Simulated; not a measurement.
# VF3K, PBE: a self-consistent calculation at fixed positions

Program: an electronic-structure code (development build), plane waves with its own PAW datasets. The cell is a known structure type with other elements put in, at an estimated volume. It was generated, and needn't be a real material.

## Input

Lengths are in Å, energies in eV and positions fractional. Keys for the starting density, mixing and convergence are left out.

```yaml
crystal:
  lattice:
    - [4.18222892, 0.0, 0.0]
    - [0.0, 4.18222892, 0.0]
    - [0.0, 0.0, 4.18222892]
  atoms:
    - { symbol: V, position: [0.0, 0.0, 0.0], spin: 3.0 }
    - { symbol: F, position: [0.5, 0.0, 0.0] }
    - { symbol: F, position: [0.0, 0.5, 0.0] }
    - { symbol: F, position: [0.0, 0.0, 0.5] }
    - { symbol: K, position: [0.5, 0.5, 0.5] }
kpoints:
  mp_grid: { grid: [4, 4, 4], shift: [0.0, 0.0, 0.0] }
magnetization:
  spin_polarized: true
scf:
  occupations: { method: gaussian, width: 0.0437 }
hamiltonian:
  pseudopotentials: { kind: paw }
  xc: pbe
basis:
  ecutwfc: 420
```

## Result

- Free energy: -6880.0994 eV per cell, -1376.0199 eV per atom (its zero depends on the PAW datasets)
- Energy extrapolated to zero smearing: -6880.0994 eV per cell
- Valence electrons: 43
- k-points at the start of the run: 10
- Spin: collinear
- Total spin moment of the cell: about 3.0 μB

Electrons near each atom are the smooth valence density's integral over a sphere (radii in Å: V 1.40, F 0.96, K 1.40). The spheres may overlap, only waves up to 11 Å⁻¹ are summed, and the values aren't ionic charges. The spin moments are the program's own, from other spheres that don't overlap.

| Atom | Electrons | Spin moment, μB |
|---|---|---|
| V 1 | 12.25 | 2.23 |
| F 2 | 6.72 | 0.03 |
| F 3 | 6.72 | 0.03 |
| F 4 | 6.72 | 0.03 |
| K 5 | 7.82 | 0.00 |

Long-wave Fourier components of the smooth valence density, as its integral over the cell times exp(-iG·r), in electrons:

| h k l | d, Å | Re | Im |
|---|---|---|---|
| 0 0 1 | 4.182 | 9.88 | 0.00 |
| 0 1 0 | 4.182 | 9.88 | 0.00 |
| 1 0 0 | 4.182 | 9.88 | 0.00 |
| 0 1 1 | 2.957 | 7.81 | 0.00 |
| 0 1 -1 | 2.957 | 7.81 | 0.00 |
| 1 0 1 | 2.957 | 7.81 | 0.00 |
| 1 0 -1 | 2.957 | 7.81 | 0.00 |
| 1 1 0 | 2.957 | 7.81 | 0.00 |
| 1 -1 0 | 2.957 | 7.81 | 0.00 |
| 1 1 1 | 2.415 | -11.2 | 0.00 |
| 1 1 -1 | 2.415 | -11.2 | 0.00 |
| 1 -1 1 | 2.415 | -11.2 | 0.00 |
| 1 -1 -1 | 2.415 | -11.2 | 0.00 |
| 0 0 2 | 2.091 | 21.9 | 0.00 |

This state isn't known to be the ground state.
